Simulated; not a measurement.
# Te8W8H, a composed functional: a self-consistent calculation at fixed positions

Program: an electronic-structure code (development build), plane waves with its own PAW datasets. The cell is a crystal's, with a point defect. It was generated, and needn't be a real material.

## Input

Lengths are in Å, energies in eV and positions fractional. Keys for the starting density, mixing and convergence are left out.

```yaml
crystal:
  lattice:
    - [7.840498, -0.00186, -0.129256]
    - [-3.92186, 6.981724, 0.054242]
    - [-0.107708, -0.009994, 6.304795]
  atoms:
    - { symbol: Te, position: [0.162526, 0.328942, 0.264419] }
    - { symbol: Te, position: [0.179492, 0.833475, 0.249183] }
    - { symbol: Te, position: [0.673099, 0.345832, 0.241745] }
    - { symbol: Te, position: [0.659489, 0.824821, 0.233255] }
    - { symbol: Te, position: [0.32769, 0.153152, 0.753374] }
    - { symbol: Te, position: [0.326893, 0.664336, 0.75451] }
    - { symbol: Te, position: [0.82586, 0.16567, 0.76176] }
    - { symbol: Te, position: [0.832813, 0.66464, 0.76436] }
    - { symbol: W, position: [0.000556, 0.000962, 0.993466] }
    - { symbol: W, position: [0.003671, 0.502398, 0.001117] }
    - { symbol: W, position: [0.501089, 0.000485, 0.982868] }
    - { symbol: W, position: [0.514744, 0.510855, 0.003339] }
    - { symbol: W, position: [0.9846, 0.993966, 0.506102] }
    - { symbol: W, position: [0.01032, 0.510007, 0.501278] }
    - { symbol: W, position: [0.497186, 0.012622, 0.488283] }
    - { symbol: W, position: [0.496291, 0.506395, 0.50632] }
    - { symbol: H, position: [0.366739, 0.109565, 0.219443] }
kpoints:
  mp_grid: { grid: [3, 3, 3], shift: [0.5, 0.5, 0.0] }
magnetization:
  spin_polarized: false
scf:
  occupations: { method: fermi_dirac }
  lower_state_search: "off"
hamiltonian:
  pseudopotentials: { kind: paw }
  xc:
    exchange: { pbe: { weight: 1.0, kappa: 0.752, mu: 0.11 } }
    correlation: lda
basis:
  ecutwfc: 420
```

## Result

- Free energy: -137951.2322 eV per cell, -8114.7784 eV per atom (its zero depends on the PAW datasets)
- Energy extrapolated to zero smearing: -137950.8438 eV per cell
- Valence electrons: 241
- k-points at the start of the run: 14
- Spin: not polarised

Electrons near each atom are the smooth valence density's integral over a sphere (radii in Å: Te 1.40, W 1.40, H 0.66). The spheres may overlap, only waves up to 11 Å⁻¹ are summed, and the values aren't ionic charges.

| Atom | Electrons |
|---|---|
| Te 1 | 14.36 |
| Te 2 | 14.44 |
| Te 3 | 14.40 |
| Te 4 | 14.41 |
| Te 5 | 14.40 |
| Te 6 | 14.42 |
| Te 7 | 14.41 |
| Te 8 | 14.42 |
| W 9 | 12.47 |
| W 10 | 12.52 |
| W 11 | 12.58 |
| W 12 | 12.53 |
| W 13 | 12.39 |
| W 14 | 12.46 |
| W 15 | 12.46 |
| W 16 | 12.41 |
| H 17 | 0.61 |

Long-wave Fourier components of the smooth valence density, as its integral over the cell times exp(-iG·r), in electrons:

| h k l | d, Å | Re | Im |
|---|---|---|---|
| 0 1 0 | 6.981 | 0.20 | 2.35 |
| 1 -1 0 | 6.836 | -1.93 | -1.31 |
| 1 0 0 | 6.832 | -1.05 | -0.47 |
| 0 0 1 | 6.302 | 4.12 | 0.78 |
| 1 0 -1 | 4.705 | -0.10 | 2.92 |
| 1 -1 -1 | 4.699 | -0.23 | -0.88 |
| 0 1 -1 | 4.685 | 1.11 | -0.20 |
| 0 1 1 | 4.671 | 0.46 | 4.17 |
| 1 -1 1 | 4.571 | -0.23 | -1.43 |
| 1 0 1 | 4.563 | -1.59 | 6.26 |
| 1 -2 0 | 4.003 | 0.49 | -2.47 |
| 1 1 0 | 4.000 | -0.88 | -2.74 |
| 2 -1 0 | 3.919 | -0.45 | 5.74 |
| 0 2 0 | 3.490 | 28.5 | -6.16 |

This state isn't known to be the ground state.
